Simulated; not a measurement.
# Li3Al2, a composed functional: a self-consistent calculation at fixed positions

Program: an electronic-structure code (development build), plane waves with its own PAW datasets. The cell is a known structure type with other elements put in, at an estimated volume. It was generated, and needn't be a real material.

## Input

Lengths are in Å, energies in eV and positions fractional. Keys for the starting density, mixing and convergence are left out.

```yaml
crystal:
  lattice:
    - [4.312152, 0.0, 0.0]
    - [-2.156076, 3.734435, 0.0]
    - [-2.156076, 1.244812, 4.462306]
  atoms:
    - { symbol: Li, position: [0.0, 0.0, 0.0] }
    - { symbol: Li, position: [0.399, 0.601, 0.197] }
    - { symbol: Li, position: [0.601, 0.399, 0.803] }
    - { symbol: Al, position: [0.7946, 0.2054, 0.3838] }
    - { symbol: Al, position: [0.2054, 0.7946, 0.6162] }
kpoints:
  mp_grid: { grid: [5, 5, 4], shift: [0.0, 0.0, 0.5] }
magnetization:
  spin_polarized: false
scf:
  occupations: { method: fermi_dirac }
  lower_state_search: "off"
hamiltonian:
  pseudopotentials: { kind: paw }
  xc: { exchange: { slater: 0.36, rpw86: 0.64 }, correlation: pbe }
basis:
  ecutwfc: 420
```

## Result

- Free energy: -1673.1510 eV per cell, -334.6302 eV per atom (its zero depends on the PAW datasets)
- Energy extrapolated to zero smearing: -1673.1375 eV per cell
- Valence electrons: 15
- k-points at the start of the run: 30
- Spin: not polarised

Electrons near each atom are the smooth valence density's integral over a sphere (radii in Å: Li 1.40, Al 1.40). The spheres may overlap, only waves up to 11 Å⁻¹ are summed, and the values aren't ionic charges.

| Atom | Electrons |
|---|---|
| Li 1 | 2.86 |
| Li 2 | 2.97 |
| Li 3 | 2.97 |
| Al 4 | 2.10 |
| Al 5 | 2.10 |

Long-wave Fourier components of the smooth valence density, as its integral over the cell times exp(-iG·r), in electrons:

| h k l | d, Å | Re | Im |
|---|---|---|---|
| 0 0 1 | 4.462 | 1.67 | 0.00 |
| 1 -1 -1 | 3.597 | -0.75 | 0.00 |
| 1 0 0 | 3.597 | -0.75 | 0.00 |
| 0 1 0 | 3.597 | -0.75 | 0.00 |
| 0 1 1 | 3.261 | 1.92 | 0.00 |
| 1 0 -1 | 3.261 | 1.92 | 0.00 |
| 1 -1 0 | 3.261 | 1.92 | 0.00 |
| 1 0 1 | 2.492 | -1.00 | 0.00 |
| 1 -1 -2 | 2.492 | -1.00 | 0.00 |
| 0 1 -1 | 2.492 | -1.00 | 0.00 |
| 0 0 2 | 2.231 | -0.91 | 0.00 |
| 0 1 2 | 2.176 | 4.48 | 0.00 |
| 1 0 -2 | 2.176 | 4.48 | 0.00 |
| 1 -1 1 | 2.176 | 4.49 | 0.00 |

This state isn't known to be the ground state.
